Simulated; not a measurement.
# S2Mn, PBE: a self-consistent calculation at fixed positions

Program: an electronic-structure code (development build), plane waves with its own PAW datasets. The cell is a known structure type with other elements put in, at an estimated volume. It was generated, and needn't be a real material.

## Input

Lengths are in Å, energies in eV and positions fractional. Keys for the starting density, mixing and convergence are left out.

```yaml
crystal:
  lattice:
    - [6.214444, 0.0, 0.0]
    - [-0.842363, 3.124115, 0.0]
    - [-0.842363, 1.448491, 2.768024]
  atoms:
    - { symbol: S, position: [0.75, 0.25, 0.25] }
    - { symbol: S, position: [0.25, 0.75, 0.75] }
    - { symbol: Mn, position: [0.0, 0.0, 0.0] }
kpoints:
  mp_grid: { grid: [3, 6, 6], shift: [0.0, 0.5, 0.5] }
magnetization:
  spin_polarized: false
scf:
  occupations: { method: methfessel_paxton, width: 0.1182 }
  lower_state_search: "off"
hamiltonian:
  pseudopotentials: { kind: paw }
  xc: pbe
basis:
  ecutwfc: 420
```

## Result

- Free energy: -5703.5772 eV per cell, -1901.1924 eV per atom (its zero depends on the PAW datasets)
- Energy extrapolated to zero smearing: -5703.5758 eV per cell
- Valence electrons: 27
- k-points at the start of the run: 33
- Spin: not polarised

Electrons near each atom are the smooth valence density's integral over a sphere (radii in Å: S 1.32, Mn 1.40). The spheres may overlap, only waves up to 11 Å⁻¹ are summed, and the values aren't ionic charges.

| Atom | Electrons |
|---|---|
| S 1 | 5.22 |
| S 2 | 5.22 |
| Mn 3 | 14.70 |

Long-wave Fourier components of the smooth valence density, as its integral over the cell times exp(-iG·r), in electrons:

| h k l | d, Å | Re | Im |
|---|---|---|---|
| 1 0 0 | 5.927 | 13.4 | 0.00 |
| 2 0 0 | 2.963 | 5.29 | 0.00 |
| 0 1 0 | 2.768 | 9.84 | 0.00 |
| 0 0 1 | 2.768 | 9.84 | 0.00 |
| 1 -1 -1 | 2.768 | 9.84 | 0.00 |
| 0 1 1 | 2.673 | 5.47 | 0.00 |
| 1 0 -1 | 2.673 | 5.47 | 0.00 |
| 1 -1 0 | 2.673 | 5.47 | 0.00 |
| 1 0 1 | 2.370 | 11.7 | 0.00 |
| 1 1 0 | 2.370 | 11.7 | 0.00 |
| 2 -1 -1 | 2.370 | 11.7 | 0.00 |
| 2 -1 0 | 2.201 | 8.13 | 0.00 |
| 2 0 -1 | 2.201 | 8.13 | 0.00 |
| 1 1 1 | 2.201 | 8.14 | 0.00 |

This state isn't known to be the ground state.
